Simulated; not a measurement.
# O6PtNa2H6, PBE: a self-consistent calculation at fixed positions

Program: an electronic-structure code (development build), plane waves with its own PAW datasets. The cell is strained, with displaced atoms. It was generated, and needn't be a real material.

## Input

Lengths are in Å, energies in eV and positions fractional. Keys for the starting density, mixing and convergence are left out.

```yaml
crystal:
  lattice:
    - [2.995535, 5.40847, 0.03733]
    - [-2.530823, 5.140168, 0.061334]
    - [-0.019575, 0.046452, 4.839465]
  atoms:
    - { symbol: O, position: [0.296976, 0.722221, 0.254688] }
    - { symbol: O, position: [0.977601, 0.296374, 0.257589] }
    - { symbol: O, position: [0.726239, 0.981835, 0.256353] }
    - { symbol: O, position: [0.702813, 0.276215, 0.74523] }
    - { symbol: O, position: [0.019469, 0.707883, 0.746988] }
    - { symbol: O, position: [0.268381, 0.027651, 0.741077] }
    - { symbol: Pt, position: [0.995705, 0.998491, 0.996849] }
    - { symbol: Na, position: [0.339005, 0.330227, 0.004054] }
    - { symbol: Na, position: [0.660044, 0.666523, 0.99252] }
    - { symbol: H, position: [0.344368, 0.801613, 0.407343] }
    - { symbol: H, position: [0.852155, 0.340277, 0.409418] }
    - { symbol: H, position: [0.795088, 0.854965, 0.403984] }
    - { symbol: H, position: [0.653549, 0.19787, 0.596702] }
    - { symbol: H, position: [0.147445, 0.655478, 0.597609] }
    - { symbol: H, position: [0.195003, 0.15462, 0.597671] }
kpoints:
  mp_grid: { grid: [4, 4, 4], shift: [0.5, 0.0, 0.0] }
magnetization:
  spin_polarized: false
scf:
  occupations: { method: fermi_dirac }
  lower_state_search: "off"
hamiltonian:
  pseudopotentials: { kind: paw }
  xc: pbe
basis:
  ecutwfc: 420
```

## Result

- Free energy: -18996.2913 eV per cell, -1266.4194 eV per atom (its zero depends on the PAW datasets)
- Energy extrapolated to zero smearing: -18996.2912 eV per cell
- Valence electrons: 78
- k-points at the start of the run: 32
- Spin: not polarised

Electrons near each atom are the smooth valence density's integral over a sphere (radii in Å: O 0.95, Pt 1.40, Na 1.40, H 0.66). The spheres may overlap, only waves up to 11 Å⁻¹ are summed, and the values aren't ionic charges.

| Atom | Electrons |
|---|---|
| O 1 | 5.81 |
| O 2 | 5.80 |
| O 3 | 5.84 |
| O 4 | 5.83 |
| O 5 | 5.84 |
| O 6 | 5.85 |
| Pt 7 | 17.19 |
| Na 8 | 8.40 |
| Na 9 | 8.38 |
| H 10 | 0.96 |
| H 11 | 1.01 |
| H 12 | 1.18 |
| H 13 | 0.99 |
| H 14 | 1.02 |
| H 15 | 1.23 |

Long-wave Fourier components of the smooth valence density, as its integral over the cell times exp(-iG·r), in electrons:

| h k l | d, Å | Re | Im |
|---|---|---|---|
| 1 1 0 | 5.256 | 14.3 | 0.54 |
| 1 0 0 | 5.077 | 13.0 | 0.44 |
| 0 0 1 | 4.839 | 25.1 | 0.47 |
| 0 1 0 | 4.704 | 13.0 | -0.28 |
| 1 1 1 | 3.595 | 3.25 | 0.67 |
| 1 1 -1 | 3.526 | 6.45 | 0.50 |
| 1 0 1 | 3.503 | 5.76 | 0.69 |
| 1 0 -1 | 3.502 | 2.05 | -0.02 |
| 0 1 1 | 3.402 | 5.91 | 0.49 |
| 0 1 -1 | 3.344 | 2.28 | -0.04 |
| 2 1 0 | 3.089 | 10.9 | 0.82 |
| 1 2 0 | 2.840 | 10.2 | 1.06 |
| 1 -1 0 | 2.755 | 10.8 | 0.08 |
| 2 2 0 | 2.628 | -5.66 | 0.82 |

This state isn't known to be the ground state.
